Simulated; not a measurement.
# Li3Pt, PBE0: a self-consistent calculation at fixed positions

Program: an electronic-structure code (development build), plane waves with its own PAW datasets. The cell is a known structure type with other elements put in, then strained and with its atoms displaced. It was generated, and needn't be a real material.

## Input

Lengths are in Å, energies in eV and positions fractional. Keys for the starting density, mixing and convergence are left out.

```yaml
crystal:
  lattice:
    - [-0.060082, 3.035567, 3.103069]
    - [2.910553, -0.001219, 3.044205]
    - [3.001597, 3.067748, -0.092263]
  atoms:
    - { symbol: Li, position: [0.240461, 0.299783, 0.176558] }
    - { symbol: Li, position: [0.769587, 0.738412, 0.700732] }
    - { symbol: Li, position: [0.581893, 0.427726, 0.476048] }
    - { symbol: Pt, position: [0.981744, 0.047619, 0.977126] }
kpoints:
  mp_grid: { grid: [3, 3, 3], shift: [0, 0, 0] }
magnetization:
  spin_polarized: false
scf:
  occupations: { method: fermi_dirac }
hamiltonian:
  pseudopotentials: { kind: paw }
  xc: pbe0
basis:
  ecutwfc: 420
```

## Result

The hybrid ran on the mesh above. Its free energy and density were then corrected to a 5×5×5 mesh, by adding the change that a PBE run showed between the two meshes.

- Free energy: -13138.0543 eV per cell, -3284.5136 eV per atom (its zero depends on the PAW datasets)
- Valence electrons: 27
- k-points at the start of the run: 14
- Spin: not polarised

Electrons near each atom are the smooth valence density's integral over a sphere (radii in Å: Li 1.40, Pt 1.40). The spheres may overlap, only waves up to 11 Å⁻¹ are summed, and the values aren't ionic charges.

| Atom | Electrons |
|---|---|
| Li 1 | 3.00 |
| Li 2 | 3.01 |
| Li 3 | 2.77 |
| Pt 4 | 17.00 |

Long-wave Fourier components of the smooth valence density, as its integral over the cell times exp(-iG·r), in electrons:

| h k l | d, Å | Re | Im |
|---|---|---|---|
| 0 0 1 | 3.606 | 10.8 | 1.60 |
| 1 0 0 | 3.556 | 11.1 | 2.46 |
| 0 1 0 | 3.465 | 9.25 | -4.49 |
| 1 1 1 | 3.464 | 10.4 | -0.69 |
| 1 1 0 | 3.117 | 9.26 | -1.65 |
| 1 0 1 | 3.052 | 8.96 | 0.93 |
| 0 1 1 | 2.983 | 8.66 | -1.67 |
| 1 0 -1 | 2.210 | 11.6 | -2.45 |
| 0 1 -1 | 2.192 | 10.8 | -4.17 |
| 2 1 1 | 2.169 | 11.7 | 0.52 |
| 1 1 2 | 2.144 | 11.1 | 2.90 |
| 1 -1 0 | 2.123 | 10.2 | 1.85 |
| 1 2 1 | 2.104 | 10.8 | -1.19 |
| 1 1 -1 | 1.902 | 3.62 | -1.31 |

This state isn't known to be the ground state.
